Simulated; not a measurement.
# Zr4Au2S8, a composed functional: a self-consistent calculation at fixed positions

Program: an electronic-structure code (development build), plane waves with its own PAW datasets. The cell is a known structure type with other elements put in, at an estimated volume. It was generated, and needn't be a real material.

## Input

Lengths are in Å, energies in eV and positions fractional. Keys for the starting density, mixing and convergence are left out.

```yaml
crystal:
  lattice:
    - [0.0, 5.342759, 5.342759]
    - [5.342759, 0.0, 5.342759]
    - [5.342759, 5.342759, 0.0]
  atoms:
    - { symbol: Zr, position: [0.625, 0.625, 0.625] }
    - { symbol: Zr, position: [0.125, 0.625, 0.625] }
    - { symbol: Zr, position: [0.625, 0.625, 0.125] }
    - { symbol: Zr, position: [0.625, 0.125, 0.625] }
    - { symbol: Au, position: [0.0, 0.0, 0.0] }
    - { symbol: Au, position: [0.25, 0.25, 0.25] }
    - { symbol: S, position: [0.375, 0.375, 0.375] }
    - { symbol: S, position: [0.375, 0.875, 0.875] }
    - { symbol: S, position: [0.375, 0.375, 0.875] }
    - { symbol: S, position: [0.875, 0.375, 0.875] }
    - { symbol: S, position: [0.875, 0.375, 0.375] }
    - { symbol: S, position: [0.875, 0.875, 0.875] }
    - { symbol: S, position: [0.375, 0.875, 0.375] }
    - { symbol: S, position: [0.875, 0.875, 0.375] }
kpoints:
  mp_grid: { grid: [3, 3, 3], shift: [0.0, 0.0, 0.0] }
magnetization:
  spin_polarized: false
scf:
  occupations: { method: fermi_dirac }
  lower_state_search: "off"
hamiltonian:
  pseudopotentials: { kind: paw }
  xc: { exchange: pbe, correlation: lda }
basis:
  ecutwfc: 420
```

## Result

- Free energy: -50765.2259 eV per cell, -3626.0876 eV per atom (its zero depends on the PAW datasets)
- Energy extrapolated to zero smearing: -50765.1340 eV per cell
- Valence electrons: 134
- k-points at the start of the run: 4
- Spin: not polarised

Electrons near each atom are the smooth valence density's integral over a sphere (radii in Å: Zr 1.40, Au 1.40, S 1.32). The spheres may overlap, only waves up to 11 Å⁻¹ are summed, and the values aren't ionic charges.

| Atom | Electrons |
|---|---|
| Zr 1 | 9.87 |
| Zr 2 | 9.87 |
| Zr 3 | 9.87 |
| Zr 4 | 9.87 |
| Au 5 | 18.20 |
| Au 6 | 18.20 |
| S 7 | 5.56 |
| S 8 | 5.56 |
| S 9 | 5.56 |
| S 10 | 5.56 |
| S 11 | 5.56 |
| S 12 | 5.56 |
| S 13 | 5.56 |
| S 14 | 5.56 |

Long-wave Fourier components of the smooth valence density, as its integral over the cell times exp(-iG·r), in electrons:

| h k l | d, Å | Re | Im |
|---|---|---|---|
| 0 0 1 | 6.169 | 2.94 | -2.94 |
| 0 1 0 | 6.169 | 2.94 | -2.94 |
| 1 0 0 | 6.169 | 2.94 | -2.94 |
| 1 1 1 | 6.169 | 2.94 | 2.94 |
| 0 1 -1 | 3.778 | 27.6 | 0.00 |
| 1 0 -1 | 3.778 | 27.6 | 0.00 |
| 1 1 2 | 3.778 | 27.6 | 0.00 |
| 1 2 1 | 3.778 | 27.6 | 0.00 |
| 1 -1 0 | 3.778 | 27.6 | 0.00 |
| 2 1 1 | 3.778 | 27.6 | 0.00 |
| 0 1 2 | 3.222 | 21.3 | 21.3 |
| 0 2 1 | 3.222 | 21.3 | 21.3 |
| 1 0 2 | 3.222 | 21.3 | 21.3 |
| 1 1 -1 | 3.222 | 21.3 | -21.3 |

This state isn't known to be the ground state.
